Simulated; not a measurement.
# Mo2Te3Au, a composed functional: a self-consistent calculation at fixed positions

Program: an electronic-structure code (development build), plane waves with its own PAW datasets. The cell is a crystal's, with a point defect. It was generated, and needn't be a real material.

## Input

Lengths are in Å, energies in eV and positions fractional. Keys for the starting density, mixing and convergence are left out.

```yaml
crystal:
  lattice:
    - [1.695464, 2.926341, 0.00759]
    - [-1.705912, 2.932373, 0.005987]
    - [0.006364, 0.031134, 13.502557]
  atoms:
    - { symbol: Mo, position: [0.35094, 0.355349, 0.25586] }
    - { symbol: Mo, position: [0.655758, 0.673818, 0.762305] }
    - { symbol: Te, position: [0.384617, 0.280974, 0.616049] }
    - { symbol: Te, position: [0.591992, 0.639731, 0.112142] }
    - { symbol: Te, position: [0.288678, 0.273299, 0.873874] }
    - { symbol: Au, position: [0.731285, 0.586415, 0.377163] }
kpoints:
  mp_grid: { grid: [6, 6, 2], shift: [0.0, 0.5, 0.5] }
magnetization:
  spin_polarized: false
scf:
  occupations: { method: gaussian, width: 0.0852 }
  lower_state_search: "off"
hamiltonian:
  pseudopotentials: { kind: paw }
  xc:
    exchange: { pbe: { weight: 1.0, kappa: 0.493, mu: 0.196 } }
    correlation: pbe
basis:
  ecutwfc: 420
```

## Result

- Free energy: -43814.1152 eV per cell, -7302.3525 eV per atom (its zero depends on the PAW datasets)
- Energy extrapolated to zero smearing: -43814.1075 eV per cell
- Valence electrons: 95
- k-points at the start of the run: 36
- Spin: not polarised

Electrons near each atom are the smooth valence density's integral over a sphere (radii in Å: Mo 1.40, Te 1.40, Au 1.40). The spheres may overlap, only waves up to 11 Å⁻¹ are summed, and the values aren't ionic charges.

| Atom | Electrons |
|---|---|
| Mo 1 | 12.80 |
| Mo 2 | 13.15 |
| Te 3 | 14.17 |
| Te 4 | 14.24 |
| Te 5 | 14.62 |
| Au 6 | 17.98 |

Long-wave Fourier components of the smooth valence density, as its integral over the cell times exp(-iG·r), in electrons:

| h k l | d, Å | Re | Im |
|---|---|---|---|
| 0 0 1 | 13.502 | -1.59 | -1.62 |
| 0 0 2 | 6.751 | -20.3 | 6.09 |
| 0 0 3 | 4.501 | 0.87 | -2.95 |
| 0 0 4 | 3.376 | -26.2 | -9.07 |
| 0 1 0 | 2.946 | -27.0 | -4.37 |
| 1 0 0 | 2.937 | -26.9 | 1.57 |
| 1 1 0 | 2.929 | -22.5 | -7.56 |
| 0 1 1 | 2.879 | 11.2 | 11.7 |
| 0 1 -1 | 2.877 | -5.78 | -7.25 |
| 1 0 1 | 2.872 | 7.64 | -5.23 |
| 1 0 -1 | 2.868 | -10.7 | -5.18 |
| 1 1 1 | 2.865 | -5.68 | -11.7 |
| 1 1 -1 | 2.860 | 8.37 | 4.37 |
| 0 1 2 | 2.702 | 6.61 | -4.41 |

This state isn't known to be the ground state.
